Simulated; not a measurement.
# Br6Ti2Cs2, r2SCAN: a self-consistent calculation at fixed positions

Program: an electronic-structure code (development build), plane waves with its own PAW datasets. The cell matches entry 8103963 of the Crystallography Open Database, at 0.978 times its volume per atom.

## Input

Lengths are in Å, energies in eV and positions fractional. Keys for the starting density, mixing and convergence are left out.

```yaml
crystal:
  lattice:
    - [3.799758, 6.581373, 0.0]
    - [-3.799758, 6.581373, 0.0]
    - [0.0, 0.0, 6.310099]
  atoms:
    - { symbol: Br, position: [0.163, 0.163, 0.25] }
    - { symbol: Br, position: [0.837, 0.326, 0.75] }
    - { symbol: Br, position: [0.674, 0.163, 0.25] }
    - { symbol: Br, position: [0.837, 0.837, 0.75] }
    - { symbol: Br, position: [0.163, 0.674, 0.25] }
    - { symbol: Br, position: [0.326, 0.837, 0.75] }
    - { symbol: Ti, position: [0.0, 0.0, 0.0] }
    - { symbol: Ti, position: [0.0, 0.0, 0.5] }
    - { symbol: Cs, position: [0.3333, 0.3334, 0.75] }
    - { symbol: Cs, position: [0.6666, 0.6667, 0.25] }
kpoints:
  mp_grid: { grid: [3, 3, 3], shift: [0.0, 0.0, 0.5] }
magnetization:
  spin_polarized: false
scf:
  occupations: { method: fermi_dirac }
  lower_state_search: "off"
hamiltonian:
  pseudopotentials: { kind: paw }
  xc: r2scan
basis:
  ecutwfc: 500
```

## Result

- Free energy: -33153.3822 eV per cell, -3315.3382 eV per atom (its zero depends on the PAW datasets)
- Energy extrapolated to zero smearing: -33153.1544 eV per cell
- Valence electrons: 84
- k-points at the start of the run: 8
- Spin: not polarised

Electrons near each atom are the smooth valence density's integral over a sphere (radii in Å: Br 1.40, Ti 1.40, Cs 1.40). The spheres may overlap, only waves up to 11 Å⁻¹ are summed, and the values aren't ionic charges.

| Atom | Electrons |
|---|---|
| Br 1 | 6.16 |
| Br 2 | 6.16 |
| Br 3 | 6.16 |
| Br 4 | 6.16 |
| Br 5 | 6.16 |
| Br 6 | 6.16 |
| Ti 7 | 10.75 |
| Ti 8 | 10.75 |
| Cs 9 | 6.67 |
| Cs 10 | 6.67 |

Long-wave Fourier components of the smooth valence density, as its integral over the cell times exp(-iG·r), in electrons:

| h k l | d, Å | Re | Im |
|---|---|---|---|
| 0 1 0 | 6.581 | 21.0 | 0.00 |
| 1 0 0 | 6.581 | 21.0 | 0.00 |
| 1 1 0 | 6.581 | 21.0 | 0.00 |
| 0 1 1 | 4.555 | 1.29 | 0.00 |
| 0 1 -1 | 4.555 | -1.29 | 0.00 |
| 1 0 1 | 4.555 | 1.29 | 0.00 |
| 1 0 -1 | 4.555 | -1.29 | 0.00 |
| 1 1 1 | 4.555 | -1.29 | 0.00 |
| 1 1 -1 | 4.555 | 1.29 | 0.00 |
| 1 -1 0 | 3.800 | 17.6 | 0.01 |
| 1 2 0 | 3.800 | 17.6 | 0.00 |
| 2 1 0 | 3.800 | 17.6 | 0.00 |
| 0 2 0 | 3.291 | 2.06 | 0.00 |
| 2 0 0 | 3.291 | 2.06 | 0.00 |

This state isn't known to be the ground state.
